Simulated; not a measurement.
# Sr8N16C8, a composed functional: a self-consistent calculation at fixed positions

Program: an electronic-structure code (development build), plane waves with its own PAW datasets. The cell is disordered. It was generated, and needn't be a real material.

## Input

Lengths are in Å, energies in eV and positions fractional. Keys for the starting density, mixing and convergence are left out.

```yaml
crystal:
  lattice:
    - [8.051662, -1.219188, -0.253451]
    - [0.639174, 7.105803, -1.159754]
    - [-1.616135, -0.109545, 9.708701]
  atoms:
    - { symbol: Sr, position: [0.21153, 0.286221, 0.719882] }
    - { symbol: Sr, position: [0.924124, 0.862206, 0.578526] }
    - { symbol: Sr, position: [0.782188, 0.409643, 0.648866] }
    - { symbol: Sr, position: [0.928065, 0.739261, 0.204558] }
    - { symbol: Sr, position: [0.12429, 0.319045, 0.071712] }
    - { symbol: Sr, position: [0.447242, 0.028438, 0.965346] }
    - { symbol: Sr, position: [0.70486, 0.3284, 0.271859] }
    - { symbol: Sr, position: [0.329501, 0.024305, 0.302907] }
    - { symbol: "N", position: [0.146445, 0.600768, 0.91145] }
    - { symbol: "N", position: [0.430451, 0.495107, 0.602997] }
    - { symbol: "N", position: [0.5973, 0.059104, 0.534167] }
    - { symbol: "N", position: [0.590649, 0.672228, 0.778733] }
    - { symbol: "N", position: [0.346108, 0.973457, 0.580458] }
    - { symbol: "N", position: [0.188879, 0.758782, 0.439974] }
    - { symbol: "N", position: [0.590618, 0.694916, 0.013828] }
    - { symbol: "N", position: [0.181503, 0.78386, 0.788235] }
    - { symbol: "N", position: [0.386562, 0.78639, 0.703352] }
    - { symbol: "N", position: [0.185327, 0.6217, 0.597566] }
    - { symbol: "N", position: [0.619277, 0.66862, 0.419104] }
    - { symbol: "N", position: [0.776685, 0.092036, 0.777266] }
    - { symbol: "N", position: [0.394445, 0.503691, 0.977915] }
    - { symbol: "N", position: [0.911796, 0.546308, 0.93162] }
    - { symbol: "N", position: [0.425249, 0.716505, 0.509483] }
    - { symbol: "N", position: [0.698933, 0.456305, 0.020005] }
    - { symbol: C, position: [0.963724, 0.194581, 0.466882] }
    - { symbol: C, position: [0.551006, 0.418057, 0.829295] }
    - { symbol: C, position: [0.829593, 0.027621, 0.047829] }
    - { symbol: C, position: [0.997714, 0.135844, 0.265086] }
    - { symbol: C, position: [0.609174, 0.872238, 0.662985] }
    - { symbol: C, position: [0.607093, 0.874533, 0.200207] }
    - { symbol: C, position: [0.03392, 0.515586, 0.409287] }
    - { symbol: C, position: [0.532485, 0.139747, 0.722908] }
kpoints:
  mp_grid: { grid: [3, 3, 2], shift: [0.5, 0.5, 0.0] }
magnetization:
  spin_polarized: false
scf:
  occupations: { method: fermi_dirac }
  lower_state_search: "off"
hamiltonian:
  pseudopotentials: { kind: paw }
  xc: { exchange: { rpw86: 0.3, pbe: 0.7 }, correlation: pbe }
basis:
  ecutwfc: 420
```

## Result

- Free energy: -36555.7456 eV per cell, -1142.3670 eV per atom (its zero depends on the PAW datasets)
- Energy extrapolated to zero smearing: -36555.4556 eV per cell
- Valence electrons: 192
- k-points at the start of the run: 10
- Spin: not polarised

Electrons near each atom are the smooth valence density's integral over a sphere (radii in Å: Sr 1.40, N 1.02, C 1.06). The spheres may overlap, only waves up to 11 Å⁻¹ are summed, and the values aren't ionic charges.

| Atom | Electrons |
|---|---|
| Sr 1 | 8.03 |
| Sr 2 | 8.03 |
| Sr 3 | 8.02 |
| Sr 4 | 8.05 |
| Sr 5 | 8.00 |
| Sr 6 | 8.02 |
| Sr 7 | 8.02 |
| Sr 8 | 8.01 |
| N 9 | 4.31 |
| N 10 | 4.30 |
| N 11 | 4.38 |
| N 12 | 4.33 |
| N 13 | 4.40 |
| N 14 | 4.42 |
| N 15 | 4.29 |
| N 16 | 4.35 |
| N 17 | 4.39 |
| N 18 | 4.35 |
| N 19 | 4.33 |
| N 20 | 4.35 |
| N 21 | 4.30 |
| N 22 | 4.35 |
| N 23 | 4.32 |
| N 24 | 4.34 |
| C 25 | 3.24 |
| C 26 | 3.17 |
| C 27 | 3.06 |
| C 28 | 3.25 |
| C 29 | 3.21 |
| C 30 | 3.15 |
| C 31 | 3.17 |
| C 32 | 3.27 |

Long-wave Fourier components of the smooth valence density, as the integral over the cell of the density times exp(-iG·r), in electrons:

| h k l | d, Å | Re | Im |
|---|---|---|---|
| 0 0 1 | 9.470 | -8.90 | 19.3 |
| 1 0 0 | 7.962 | -11.2 | 1.85 |
| 0 1 0 | 7.074 | -4.53 | 12.0 |
| 1 0 -1 | 6.822 | -9.17 | 19.6 |
| 0 1 -1 | 6.297 | -7.55 | -2.55 |
| 1 0 1 | 5.558 | 7.82 | -10.4 |
| 1 -1 0 | 5.551 | -14.7 | 1.45 |
| 0 1 1 | 5.195 | -15.5 | -17.3 |
| 1 1 -1 | 5.073 | -6.12 | -3.66 |
| 1 1 0 | 5.060 | -3.03 | -9.62 |
| 1 -1 1 | 4.815 | -1.39 | -4.06 |
| 1 -1 -1 | 4.763 | 17.0 | 4.80 |
| 0 0 2 | 4.735 | 3.37 | -13.0 |
| 1 0 -2 | 4.495 | -7.53 | -3.49 |

This state isn't known to be the ground state.
